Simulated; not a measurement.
# Ni3Se2Pb2, r2SCAN: a self-consistent calculation at fixed positions

Program: an electronic-structure code (development build), plane waves with its own PAW datasets. The cell is strained, with displaced atoms. It was generated, and needn't be a real material.

## Input

Lengths are in Å, energies in eV and positions fractional. Keys for the starting density, mixing and convergence are left out.

```yaml
crystal:
  lattice:
    - [2.684641, 4.812976, -0.006082]
    - [-2.785399, 4.871149, -0.022294]
    - [0.047331, -3.241931, 4.645469]
  atoms:
    - { symbol: Ni, position: [0.955863, 0.014893, 0.487371] }
    - { symbol: Ni, position: [0.496504, 0.023506, 0.517517] }
    - { symbol: Ni, position: [0.012008, 0.503305, 0.54513] }
    - { symbol: Se, position: [0.283015, 0.249984, 0.833298] }
    - { symbol: Se, position: [0.731043, 0.695067, 0.122602] }
    - { symbol: Pb, position: [0.480548, 0.50127, 0.499486] }
    - { symbol: Pb, position: [0.029231, 0.001606, 0.020198] }
kpoints:
  mp_grid: { grid: [4, 4, 4], shift: [0.5, 0.5, 0.5] }
magnetization:
  spin_polarized: false
scf:
  occupations: { method: fermi_dirac, width: 0.0218 }
  lower_state_search: "off"
hamiltonian:
  pseudopotentials: { kind: paw }
  xc: r2scan
basis:
  ecutwfc: 500
```

## Result

- Free energy: -52334.8582 eV per cell, -7476.4083 eV per atom (its zero depends on the PAW datasets)
- Energy extrapolated to zero smearing: -52334.8547 eV per cell
- Valence electrons: 114
- k-points at the start of the run: 32
- Spin: not polarised

Electrons near each atom are the smooth valence density's integral over a sphere (radii in Å: Ni 1.38, Se 1.40, Pb 1.40). The spheres may overlap, only waves up to 11 Å⁻¹ are summed, and the values aren't ionic charges.

| Atom | Electrons |
|---|---|
| Ni 1 | 17.95 |
| Ni 2 | 17.98 |
| Ni 3 | 17.88 |
| Se 4 | 15.57 |
| Se 5 | 15.21 |
| Pb 6 | 12.10 |
| Pb 7 | 12.03 |

Long-wave Fourier components of the smooth valence density, as its integral over the cell times exp(-iG·r), in electrons:

| h k l | d, Å | Re | Im |
|---|---|---|---|
| 0 0 1 | 4.636 | -30.7 | 5.87 |
| 1 1 -1 | 4.580 | 7.14 | -0.69 |
| 0 1 0 | 4.531 | 11.1 | -4.27 |
| 1 0 0 | 4.472 | 10.7 | -0.13 |
| 0 1 -1 | 3.968 | -18.9 | 7.42 |
| 1 1 0 | 3.962 | -20.2 | 2.38 |
| 1 0 -1 | 3.901 | -17.6 | 0.47 |
| 1 1 -2 | 2.832 | 13.6 | -7.54 |
| 0 1 1 | 2.806 | 13.7 | 2.97 |
| 1 2 -1 | 2.805 | 20.9 | -1.01 |
| 1 0 1 | 2.802 | 16.0 | -0.99 |
| 2 1 -1 | 2.754 | 21.2 | -4.77 |
| 1 -1 0 | 2.735 | 19.5 | -1.45 |
| 0 1 -2 | 2.416 | -3.73 | -5.23 |

This state isn't known to be the ground state.
